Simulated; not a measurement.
# Sc2, PBE: a self-consistent calculation at fixed positions

Program: an electronic-structure code (development build), plane waves with its own PAW datasets. The system is an isolated atom, molecule or cluster in a periodic box.

## Input

Lengths are in Å, energies in eV and positions fractional. Keys for the starting density, mixing and convergence are left out.

```yaml
crystal:
  lattice:
    - [7.936554, 0.0, 0.0]
    - [0.0, 12.495312, 0.0]
    - [0.0, 0.0, 8.797076]
  atoms:
    - { symbol: Sc, position: [0.271545, 0.613518, 0.251503] }
    - { symbol: Sc, position: [0.220205, 0.363099, 0.032776] }
kpoints:
  mp_grid: { grid: [1, 1, 1], shift: [0.0, 0.0, 0.0] }
magnetization:
  spin_polarized: false
scf:
  occupations: { method: fermi_dirac }
  lower_state_search: "off"
hamiltonian:
  pseudopotentials: { kind: paw }
  xc: pbe
basis:
  ecutwfc: 420
```

## Result

- Free energy: -4263.9667 eV per cell, -2131.9834 eV per atom (its zero depends on the PAW datasets)
- Energy extrapolated to zero smearing: -4263.6661 eV per cell
- Valence electrons: 22
- k-points at the start of the run: 1
- Spin: not polarised

Electrons near each atom are the smooth valence density's integral over a sphere (radii in Å: Sc 1.40). The spheres may overlap, only waves up to 11 Å⁻¹ are summed, and the values aren't ionic charges.

| Atom | Electrons |
|---|---|
| Sc 1 | 9.21 |
| Sc 2 | 9.21 |

Long-wave Fourier components of the smooth valence density, as its integral over the cell times exp(-iG·r), in electrons:

| h k l | d, Å | Re | Im |
|---|---|---|---|
| 0 1 0 | 12.495 | -14.8 | -1.09 |
| 0 0 1 | 8.797 | 9.71 | -12.1 |
| 1 0 0 | 7.937 | 0.50 | -19.3 |
| 0 1 1 | 7.193 | -1.37 | 1.46 |
| 0 1 -1 | 7.193 | -10.8 | -15.7 |
| 1 1 0 | 6.699 | -1.09 | 11.0 |
| 1 -1 0 | 6.699 | 0.72 | 15.2 |
| 0 2 0 | 6.248 | 0.07 | 0.01 |
| 1 0 1 | 5.893 | -9.15 | -7.77 |
| 1 0 -1 | 5.893 | 12.4 | -9.48 |
| 1 1 1 | 5.330 | -0.65 | -0.64 |
| 1 1 -1 | 5.330 | -14.1 | 9.20 |
| 1 -1 1 | 5.330 | 14.0 | 10.2 |
| 1 -1 -1 | 5.330 | -3.44 | 3.05 |

This state isn't known to be the ground state.
